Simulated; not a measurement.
# Pb2CoTeO6, r2SCAN: a self-consistent calculation at fixed positions

Program: an electronic-structure code (development build), plane waves with its own PAW datasets. The cell is strained, with displaced atoms. It was generated, and needn't be a real material.

## Input

Lengths are in Å, energies in eV and positions fractional. Keys for the starting density, mixing and convergence are left out.

```yaml
crystal:
  lattice:
    - [-2.889119, 2.791236, 4.196613]
    - [2.721952, -2.826348, 4.103207]
    - [2.894608, 2.831837, -4.221448]
  atoms:
    - { symbol: Pb, position: [0.264105, 0.764896, 0.52185] }
    - { symbol: Pb, position: [0.755972, 0.251436, 0.507636] }
    - { symbol: Co, position: [0.039919, 0.02314, 0.034399] }
    - { symbol: Te, position: [0.509093, 0.50874, 0.011861] }
    - { symbol: O, position: [0.282689, 0.25132, 0.546218] }
    - { symbol: O, position: [0.250211, 0.73465, 0.997563] }
    - { symbol: O, position: [0.718907, 0.727778, 0.462962] }
    - { symbol: O, position: [0.730649, 0.271744, 0.992176] }
    - { symbol: O, position: [0.242702, 0.238766, 0.975643] }
    - { symbol: O, position: [0.723287, 0.733324, 0.006532] }
kpoints:
  mp_grid: { grid: [4, 4, 5], shift: [0.0, 0.0, 0.0] }
magnetization:
  spin_polarized: false
scf:
  occupations: { method: gaussian, width: 0.0739 }
  lower_state_search: "off"
hamiltonian:
  pseudopotentials: { kind: paw }
  xc: r2scan
total_charge: -1
basis:
  ecutwfc: 500
```

## Result

- Free energy: -39360.5524 eV per cell, -3936.0552 eV per atom (its zero depends on the PAW datasets)
- Energy extrapolated to zero smearing: -39360.5470 eV per cell
- Valence electrons: 98
- k-points at the start of the run: 42
- Spin: not polarised

Electrons near each atom are the smooth valence density's integral over a sphere (radii in Å: Pb 1.40, Co 1.39, Te 1.40, O 0.95). The spheres may overlap, only waves up to 11 Å⁻¹ are summed, and the values aren't ionic charges.

| Atom | Electrons |
|---|---|
| Pb 1 | 11.79 |
| Pb 2 | 11.80 |
| Co 3 | 16.64 |
| Te 4 | 16.03 |
| O 5 | 5.84 |
| O 6 | 5.79 |
| O 7 | 5.85 |
| O 8 | 5.84 |
| O 9 | 5.71 |
| O 10 | 5.81 |

Long-wave Fourier components of the smooth valence density, as its integral over the cell times exp(-iG·r), in electrons:

| h k l | d, Å | Re | Im |
|---|---|---|---|
| 1 0 -1 | 4.740 | -0.66 | -0.86 |
| 0 1 -1 | 4.673 | -2.04 | 0.64 |
| 1 0 0 | 4.636 | -1.79 | -3.08 |
| 0 1 0 | 4.562 | 1.15 | -1.60 |
| 1 1 -1 | 4.147 | 16.9 | -2.98 |
| 0 0 1 | 3.976 | 16.9 | -0.95 |
| 1 -1 0 | 3.969 | 16.8 | -2.62 |
| 1 1 -2 | 2.922 | 27.5 | -0.15 |
| 2 0 -1 | 2.901 | 26.5 | -6.30 |
| 0 2 -1 | 2.835 | 26.5 | -0.38 |
| 1 1 0 | 2.821 | 25.5 | -9.10 |
| 1 -1 1 | 2.812 | 26.2 | -5.48 |
| 1 -1 -1 | 2.807 | 25.9 | 2.71 |
| 2 1 -2 | 2.522 | 5.71 | -1.88 |

This state isn't known to be the ground state.
